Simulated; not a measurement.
# Mo2VO8KRb, PBE: a self-consistent calculation at fixed positions

Program: an electronic-structure code (development build), plane waves with its own PAW datasets. The cell is a crystal's, with a point defect. It was generated, and needn't be a real material.

## Input

Lengths are in Å, energies in eV and positions fractional. Keys for the starting density, mixing and convergence are left out.

```yaml
crystal:
  lattice:
    - [5.84572, -0.006881, 0.111204]
    - [-2.928819, 5.145046, -0.11399]
    - [0.156652, -0.094974, 8.622349]
  atoms:
    - { symbol: Mo, position: [0.650616, 0.329109, 0.28855], spin: 2.0 }
    - { symbol: Mo, position: [0.330693, 0.663864, 0.70575], spin: 2.0 }
    - { symbol: V, position: [0.986658, 0.980496, 0.507491], spin: -2.0 }
    - { symbol: O, position: [0.689714, 0.351051, 0.079937] }
    - { symbol: O, position: [0.327406, 0.644372, 0.93103] }
    - { symbol: K, position: [0.992694, 0.989747, 0.001649] }
    - { symbol: O, position: [0.148131, 0.834007, 0.652461] }
    - { symbol: O, position: [0.176043, 0.333023, 0.63749] }
    - { symbol: O, position: [0.655253, 0.830938, 0.647094] }
    - { symbol: O, position: [0.834489, 0.160843, 0.349353] }
    - { symbol: O, position: [0.330942, 0.17069, 0.373551] }
    - { symbol: O, position: [0.835701, 0.659392, 0.34571] }
    - { symbol: Rb, position: [0.628807, 0.245263, 0.795791] }
kpoints:
  mp_grid: { grid: [4, 4, 2], shift: [0.0, 0.5, 0.5] }
magnetization:
  spin_polarized: true
scf:
  occupations: { method: gaussian, width: 0.0686 }
hamiltonian:
  pseudopotentials: { kind: paw }
  xc: pbe
basis:
  ecutwfc: 420
```

## Result

- Free energy: -22174.2199 eV per cell, -1705.7092 eV per atom (its zero depends on the PAW datasets)
- Energy extrapolated to zero smearing: -22174.2199 eV per cell
- Valence electrons: 107
- k-points at the start of the run: 16
- Spin: collinear
- Total spin moment of the cell: about -3.0 μB

Electrons near each atom are the smooth valence density's integral over a sphere (radii in Å: Mo 1.40, V 1.40, O 0.95, K 1.40, Rb 1.40). The spheres may overlap, only waves up to 11 Å⁻¹ are summed, and the values aren't ionic charges. The spin moments are the program's own, from other spheres that don't overlap.

| Atom | Electrons | Spin moment, μB |
|---|---|---|
| Mo 1 | 14.06 | -0.06 |
| Mo 2 | 14.00 | -0.16 |
| V 3 | 12.20 | -1.86 |
| O 4 | 5.68 | -0.02 |
| O 5 | 5.52 | -0.05 |
| K 6 | 7.76 | 0.00 |
| O 7 | 5.68 | 0.01 |
| O 8 | 5.72 | 0.01 |
| O 9 | 5.83 | 0.01 |
| O 10 | 5.62 | 0.00 |
| O 11 | 5.75 | 0.02 |
| O 12 | 5.73 | 0.01 |
| Rb 13 | 7.51 | 0.00 |

Long-wave Fourier components of the smooth valence density, as its integral over the cell times exp(-iG·r), in electrons:

| h k l | d, Å | Re | Im |
|---|---|---|---|
| 0 0 1 | 8.616 | -19.3 | 7.66 |
| 0 1 0 | 5.141 | 5.60 | -5.15 |
| 1 -1 0 | 5.083 | 3.61 | -5.07 |
| 1 0 0 | 5.076 | 2.53 | 5.31 |
| 1 -1 1 | 4.464 | -35.1 | -4.05 |
| 0 1 -1 | 4.459 | 12.3 | -2.68 |
| 1 0 1 | 4.415 | 15.4 | -1.17 |
| 0 1 1 | 4.372 | -32.2 | -0.81 |
| 1 0 -1 | 4.333 | -33.2 | 5.27 |
| 0 0 2 | 4.308 | -7.12 | 1.06 |
| 1 -1 -1 | 4.298 | 12.7 | 3.04 |
| 1 -1 2 | 3.359 | 30.9 | 1.08 |
| 0 1 -2 | 3.339 | 4.95 | 4.31 |
| 1 0 2 | 3.320 | 10.7 | -6.82 |

This state isn't known to be the ground state.
